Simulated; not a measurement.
# Fe8Ti4, r2SCAN: a self-consistent calculation at fixed positions

Program: an electronic-structure code (development build), plane waves with its own PAW datasets. The cell is a slab in vacuum. It was generated, and needn't be a real material.

## Input

Lengths are in Å, energies in eV and positions fractional. Keys for the starting density, mixing and convergence are left out.

```yaml
crystal:
  lattice:
    - [4.717149, 0.0, 0.0]
    - [2.410102, -4.064426, 0.0]
    - [0.0, 0.0, 21.894622]
  atoms:
    - { symbol: Fe, position: [0.806344, 0.854919, 0.334359] }
    - { symbol: Fe, position: [0.735284, 0.147681, 0.152119] }
    - { symbol: Fe, position: [0.780827, 0.4417, 0.321212] }
    - { symbol: Fe, position: [0.149691, 0.171572, 0.149553] }
    - { symbol: Fe, position: [0.318512, 0.871953, 0.337315] }
    - { symbol: Fe, position: [0.193182, 0.652791, 0.143346] }
    - { symbol: Fe, position: [0.970581, 0.020282, 0.24587] }
    - { symbol: Fe, position: [0.953397, 0.00786, 0.057417] }
    - { symbol: Ti, position: [0.333847, 0.301003, 0.028285] }
    - { symbol: Ti, position: [0.600716, 0.698823, 0.214608] }
    - { symbol: Ti, position: [0.344632, 0.360338, 0.265973] }
    - { symbol: Ti, position: [0.613333, 0.67973, 0.073717] }
kpoints:
  mp_grid: { grid: [5, 5, 1], shift: [0.0, 0.5, 0.0] }
magnetization:
  spin_polarized: false
scf:
  occupations: { method: fermi_dirac }
  lower_state_search: "off"
hamiltonian:
  pseudopotentials: { kind: paw }
  xc: r2scan
basis:
  ecutwfc: 500
```

## Result

- Free energy: -45892.9216 eV per cell, -3824.4101 eV per atom (its zero depends on the PAW datasets)
- Energy extrapolated to zero smearing: -45892.5627 eV per cell
- Valence electrons: 176
- k-points at the start of the run: 13
- Spin: not polarised

Electrons near each atom are the smooth valence density's integral over a sphere (radii in Å: Fe 1.40, Ti 1.40). The spheres may overlap, only waves up to 11 Å⁻¹ are summed, and the values aren't ionic charges.

| Atom | Electrons |
|---|---|
| Fe 1 | 16.09 |
| Fe 2 | 16.57 |
| Fe 3 | 16.36 |
| Fe 4 | 16.37 |
| Fe 5 | 15.94 |
| Fe 6 | 16.18 |
| Fe 7 | 16.18 |
| Fe 8 | 15.87 |
| Ti 9 | 10.63 |
| Ti 10 | 10.97 |
| Ti 11 | 10.89 |
| Ti 12 | 10.81 |

Long-wave Fourier components of the smooth valence density, as its integral over the cell times exp(-iG·r), in electrons:

| h k l | d, Å | Re | Im |
|---|---|---|---|
| 0 0 1 | 21.895 | 44.2 | -132 |
| 0 0 2 | 10.947 | -45.7 | -32.0 |
| 0 0 3 | 7.298 | 15.9 | -8.87 |
| 0 0 4 | 5.474 | -18.0 | -39.3 |
| 0 0 5 | 4.379 | -22.6 | 20.0 |
| 1 1 0 | 4.102 | 24.5 | -4.23 |
| 0 1 0 | 4.064 | 22.7 | 2.79 |
| 1 0 0 | 4.057 | 15.1 | 5.81 |
| 1 1 1 | 4.032 | 4.34 | -9.63 |
| 1 1 -1 | 4.032 | 18.0 | 30.0 |
| 0 1 1 | 3.996 | 11.5 | -29.6 |
| 0 1 -1 | 3.996 | 1.90 | 2.94 |
| 1 0 1 | 3.990 | 14.2 | -20.6 |
| 1 0 -1 | 3.990 | -0.26 | 3.39 |

This state isn't known to be the ground state.
